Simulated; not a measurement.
# Tm2N2, LDA with spin-orbit coupling: a self-consistent calculation at fixed positions

Program: an electronic-structure code (development build), plane waves with its own PAW datasets. The cell is strained, with displaced atoms. It was generated, and needn't be a real material.

## Input

Lengths are in Å, energies in eV and positions fractional. Keys for the starting density, mixing and convergence are left out.

```yaml
crystal:
  lattice:
    - [-2.453488, 4.902269, 2.450539]
    - [2.454858, -7.0e-05, 2.452048]
    - [2.453993, 2.45099, 0.000795]
  atoms:
    - { symbol: Tm, position: [0.977723, 0.97856, 0.036838], spin: 2, spin_axis: [0.70754, 0.70667, 0.00023] }
    - { symbol: Tm, position: [0.517614, 0.433454, 0.065635], spin: -2, spin_axis: [0.70754, 0.70667, 0.00023] }
    - { symbol: "N", position: [0.231965, 0.738896, 0.537461] }
    - { symbol: "N", position: [0.719303, 0.242271, 0.51738] }
kpoints:
  mp_grid: { grid: [3, 6, 6], shift: [0.0, 0.5, 0.5] }
magnetization:
  noncollinear: true
  spin_orbit: true
scf:
  occupations: { method: fermi_dirac, width: 0.0839 }
hamiltonian:
  pseudopotentials: { kind: paw_fr }
  xc: lda
basis:
  ecutwfc: 420
```

## Result

- Free energy: -26147.1154 eV per cell, -6536.7788 eV per atom (its zero depends on the PAW datasets)
- Energy extrapolated to zero smearing: -26146.9303 eV per cell
- Valence electrons: 56
- k-points at the start of the run: 108
- Spin: spinor wavefunctions
- Total spin moment of the cell: about (-0.1, 0.0, -0.1) μB

Electrons near each atom are the smooth valence density's integral over a sphere (radii in Å: Tm 1.40, N 1.02). The spheres may overlap, only waves up to 11 Å⁻¹ are summed, and the values aren't ionic charges. The spin moments are the program's own, under a smooth weight round each atom that overlaps its neighbours', so an atom can show some of a neighbour's spin and they needn't add up to the total.

| Atom | Electrons | Spin moment (x, y, z), μB |
|---|---|---|
| Tm 1 | 20.89 | 1.38, -0.14, -0.03 |
| Tm 2 | 21.05 | -1.43, 0.10, -0.02 |
| N 3 | 4.64 | 0.01, 0.00, 0.00 |
| N 4 | 4.84 | -0.04, 0.00, 0.00 |

Long-wave Fourier components of the smooth valence density, as its integral over the cell times exp(-iG·r), in electrons:

| h k l | d, Å | Re | Im |
|---|---|---|---|
| 1 0 0 | 5.662 | -0.45 | 4.96 |
| 0 1 1 | 2.960 | -0.44 | -1.52 |
| 0 1 0 | 2.957 | 1.12 | -4.28 |
| 1 0 1 | 2.956 | 2.75 | 6.30 |
| 1 -1 0 | 2.832 | 21.7 | -8.20 |
| 1 1 1 | 2.832 | 23.6 | -1.20 |
| 2 0 0 | 2.831 | 23.1 | -1.13 |
| 0 0 1 | 2.831 | 22.1 | -8.43 |
| 1 -1 -1 | 2.454 | 32.4 | 3.14 |
| 1 1 0 | 2.451 | 31.8 | 9.05 |
| 2 0 1 | 2.451 | 30.3 | -6.63 |
| 2 -1 0 | 2.251 | 2.85 | 9.58 |
| 1 0 -1 | 2.250 | -0.39 | 0.77 |
| 2 1 1 | 2.250 | 0.76 | 5.17 |

This state isn't known to be the ground state. An open f shell has many self-consistent states, and a run often ends in a higher one.
